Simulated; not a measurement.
# VH2, HSE06: a self-consistent calculation at fixed positions

Program: an electronic-structure code (development build), plane waves with its own PAW datasets. The system is an isolated atom, molecule or cluster in a periodic box.

## Input

Lengths are in Å, energies in eV and positions fractional. Keys for the starting density, mixing and convergence are left out.

```yaml
crystal:
  lattice:
    - [11.721626, 0.0, 0.0]
    - [0.0, 12.076237, 0.0]
    - [0.0, 0.0, 12.432187]
  atoms:
    - { symbol: V, position: [0.444842157, 0.475614284, 0.547825117], spin: 2 }
    - { symbol: H, position: [0.450347256, 0.431779646, 0.419417245] }
    - { symbol: H, position: [0.555157843, 0.568220354, 0.580582755] }
kpoints:
  mp_grid: { grid: [1, 1, 1], shift: [0, 0, 0] }
magnetization:
  spin_polarized: true
scf:
  occupations: { method: fermi_dirac }
hamiltonian:
  pseudopotentials: { kind: paw }
  xc: hse06
basis:
  ecutwfc: 420
```

## Result

- Free energy: -2939.5490 eV per cell, -979.8497 eV per atom (its zero depends on the PAW datasets)
- Energy extrapolated to zero smearing: -2939.5490 eV per cell
- Valence electrons: 15
- k-points at the start of the run: 1
- Spin: collinear
- Total spin moment of the cell: about 3.0 μB

Electrons near each atom are the smooth valence density's integral over a sphere (radii in Å: V 1.40, H 0.66). The spheres may overlap, only waves up to 11 Å⁻¹ are summed, and the values aren't ionic charges. The spin moments are the program's own, from other spheres that don't overlap.

| Atom | Electrons | Spin moment, μB |
|---|---|---|
| V 1 | 11.82 | 1.81 |
| H 2 | 0.67 | -0.04 |
| H 3 | 0.65 | -0.04 |

Long-wave Fourier components of the smooth valence density, as its integral over the cell times exp(-iG·r), in electrons:

| h k l | d, Å | Re | Im |
|---|---|---|---|
| 0 0 1 | 12.432 | -13.7 | 3.51 |
| 0 1 0 | 12.076 | -14.2 | -1.81 |
| 1 0 0 | 11.722 | -13.7 | -3.97 |
| 0 1 1 | 8.662 | 13.0 | -1.70 |
| 0 1 -1 | 8.662 | 13.0 | 5.08 |
| 1 0 1 | 8.529 | 13.3 | 0.50 |
| 1 0 -1 | 8.529 | 11.8 | 6.90 |
| 1 1 0 | 8.411 | 12.0 | 5.46 |
| 1 -1 0 | 8.411 | 13.9 | 2.18 |
| 1 1 1 | 6.966 | -11.8 | -2.19 |
| 1 1 -1 | 6.966 | -10.3 | -8.01 |
| 1 -1 1 | 6.966 | -13.5 | 1.25 |
| 1 -1 -1 | 6.966 | -12.0 | -5.29 |
| 0 0 2 | 6.216 | 10.4 | -6.20 |

This state isn't known to be the ground state.
